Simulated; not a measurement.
# KH, r2SCAN: a self-consistent calculation at fixed positions

Program: an electronic-structure code (development build), plane waves with its own PAW datasets. The cell matches entry 9008653 of the Crystallography Open Database, at 1.028 times its volume per atom.

## Input

Lengths are in Å, energies in eV and positions fractional. Keys for the starting density, mixing and convergence are left out.

```yaml
crystal:
  lattice:
    - [0.0, 2.876121, 2.876121]
    - [2.876121, 0.0, 2.876121]
    - [2.876121, 2.876121, 0.0]
  atoms:
    - { symbol: K, position: [0.0, 0.0, 0.0] }
    - { symbol: H, position: [0.5, 0.5, 0.5] }
kpoints:
  mp_grid: { grid: [5, 5, 5], shift: [0.0, 0.0, 0.0] }
magnetization:
  spin_polarized: false
scf:
  occupations: { method: cold, width: 0.01 }
  lower_state_search: "off"
hamiltonian:
  pseudopotentials: { kind: paw }
  xc: r2scan
basis:
  ecutwfc: 500
```

## Result

- Free energy: -1559.0031 eV per cell, -779.5015 eV per atom (its zero depends on the PAW datasets)
- Energy extrapolated to zero smearing: -1559.0031 eV per cell
- Valence electrons: 10
- k-points at the start of the run: 10
- Spin: not polarised

Electrons near each atom are the smooth valence density's integral over a sphere (radii in Å: K 1.40, H 0.66). The spheres may overlap, only waves up to 11 Å⁻¹ are summed, and the values aren't ionic charges.

| Atom | Electrons |
|---|---|
| K 1 | 7.82 |
| H 2 | 0.61 |

Long-wave Fourier components of the smooth valence density, as its integral over the cell times exp(-iG·r), in electrons:

| h k l | d, Å | Re | Im |
|---|---|---|---|
| 0 0 1 | 3.321 | 4.57 | 0.00 |
| 0 1 0 | 3.321 | 4.57 | 0.00 |
| 1 0 0 | 3.321 | 4.57 | 0.00 |
| 1 1 1 | 3.321 | 4.57 | 0.00 |
| 0 1 1 | 2.876 | 5.70 | 0.00 |
| 1 0 1 | 2.876 | 5.70 | 0.00 |
| 1 1 0 | 2.876 | 5.70 | 0.00 |
| 1 2 1 | 2.034 | 3.49 | 0.00 |
| 2 1 1 | 2.034 | 3.49 | 0.00 |
| 0 1 -1 | 2.034 | 3.49 | 0.00 |
| 1 0 -1 | 2.034 | 3.49 | 0.00 |
| 1 1 2 | 2.034 | 3.49 | 0.00 |
| 1 -1 0 | 2.034 | 3.49 | 0.00 |
| 0 1 2 | 1.734 | 1.83 | 0.00 |

This state isn't known to be the ground state.
